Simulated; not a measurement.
# TiCa7O8, LDA: a self-consistent calculation at fixed positions

Program: an electronic-structure code (development build), plane waves with its own PAW datasets. The cell is a crystal's, with a point defect. It was generated, and needn't be a real material.

## Input

Lengths are in Å, energies in eV and positions fractional. Keys for the starting density, mixing and convergence are left out.

```yaml
crystal:
  lattice:
    - [0.0, 4.85786858, 4.85786858]
    - [4.85786858, 0.0, 4.85786858]
    - [4.85786858, 4.85786858, 0.0]
  atoms:
    - { symbol: Ti, position: [0.0, 0.0, 0.0], spin: 2.0 }
    - { symbol: Ca, position: [0.0, 0.0, 0.5] }
    - { symbol: Ca, position: [0.0, 0.5, 0.0] }
    - { symbol: Ca, position: [0.0, 0.5, 0.5] }
    - { symbol: Ca, position: [0.5, 0.0, 0.0] }
    - { symbol: Ca, position: [0.5, 0.0, 0.5] }
    - { symbol: Ca, position: [0.5, 0.5, 0.0] }
    - { symbol: Ca, position: [0.5, 0.5, 0.5] }
    - { symbol: O, position: [0.25, 0.25, 0.25] }
    - { symbol: O, position: [0.247923079, 0.247923079, 0.752076921] }
    - { symbol: O, position: [0.247923079, 0.752076921, 0.247923079] }
    - { symbol: O, position: [0.247923079, 0.752076921, 0.752076921] }
    - { symbol: O, position: [0.752076921, 0.247923079, 0.247923079] }
    - { symbol: O, position: [0.752076921, 0.247923079, 0.752076921] }
    - { symbol: O, position: [0.752076921, 0.752076921, 0.247923079] }
    - { symbol: O, position: [0.75, 0.75, 0.75] }
kpoints:
  mp_grid: { grid: [3, 3, 3], shift: [0.0, 0.0, 0.0] }
magnetization:
  spin_polarized: true
scf:
  occupations: { method: fermi_dirac }
hamiltonian:
  pseudopotentials: { kind: paw }
  xc: lda
basis:
  ecutwfc: 420
```

## Result

- Free energy: -19326.9824 eV per cell, -1207.9364 eV per atom (its zero depends on the PAW datasets)
- Energy extrapolated to zero smearing: -19326.8996 eV per cell
- Valence electrons: 130
- k-points at the start of the run: 4
- Spin: collinear
- Total spin moment of the cell: about 1.9 μB

Electrons near each atom are the smooth valence density's integral over a sphere (radii in Å: Ti 1.40, Ca 1.40, O 0.95). The spheres may overlap, only waves up to 11 Å⁻¹ are summed, and the values aren't ionic charges. The spin moments are the program's own, from other spheres that don't overlap.

| Atom | Electrons | Spin moment, μB |
|---|---|---|
| Ti 1 | 10.60 | 1.26 |
| Ca 2 | 8.63 | 0.01 |
| Ca 3 | 8.63 | 0.01 |
| Ca 4 | 8.63 | 0.01 |
| Ca 5 | 8.63 | 0.01 |
| Ca 6 | 8.63 | 0.01 |
| Ca 7 | 8.63 | 0.01 |
| Ca 8 | 8.59 | 0.01 |
| O 9 | 5.61 | 0.00 |
| O 10 | 5.59 | 0.00 |
| O 11 | 5.59 | 0.00 |
| O 12 | 5.59 | 0.00 |
| O 13 | 5.59 | 0.00 |
| O 14 | 5.59 | 0.00 |
| O 15 | 5.59 | 0.00 |
| O 16 | 5.61 | 0.00 |

Long-wave Fourier components of the smooth valence density, as its integral over the cell times exp(-iG·r), in electrons:

| h k l | d, Å | Re | Im |
|---|---|---|---|
| 0 0 1 | 5.609 | 2.41 | 0.00 |
| 0 1 0 | 5.609 | 2.41 | 0.00 |
| 1 0 0 | 5.609 | 2.41 | 0.00 |
| 1 1 1 | 5.609 | 2.41 | 0.00 |
| 0 1 1 | 4.858 | 1.82 | 0.00 |
| 1 0 1 | 4.858 | 1.82 | 0.00 |
| 1 1 0 | 4.858 | 1.82 | 0.00 |
| 1 2 1 | 3.435 | 1.75 | 0.00 |
| 2 1 1 | 3.435 | 1.75 | 0.00 |
| 0 1 -1 | 3.435 | 1.75 | 0.00 |
| 1 0 -1 | 3.435 | 1.75 | 0.00 |
| 1 1 2 | 3.435 | 1.75 | 0.00 |
| 1 -1 0 | 3.435 | 1.75 | 0.00 |
| 0 1 2 | 2.929 | 1.50 | 0.00 |

This state isn't known to be the ground state.
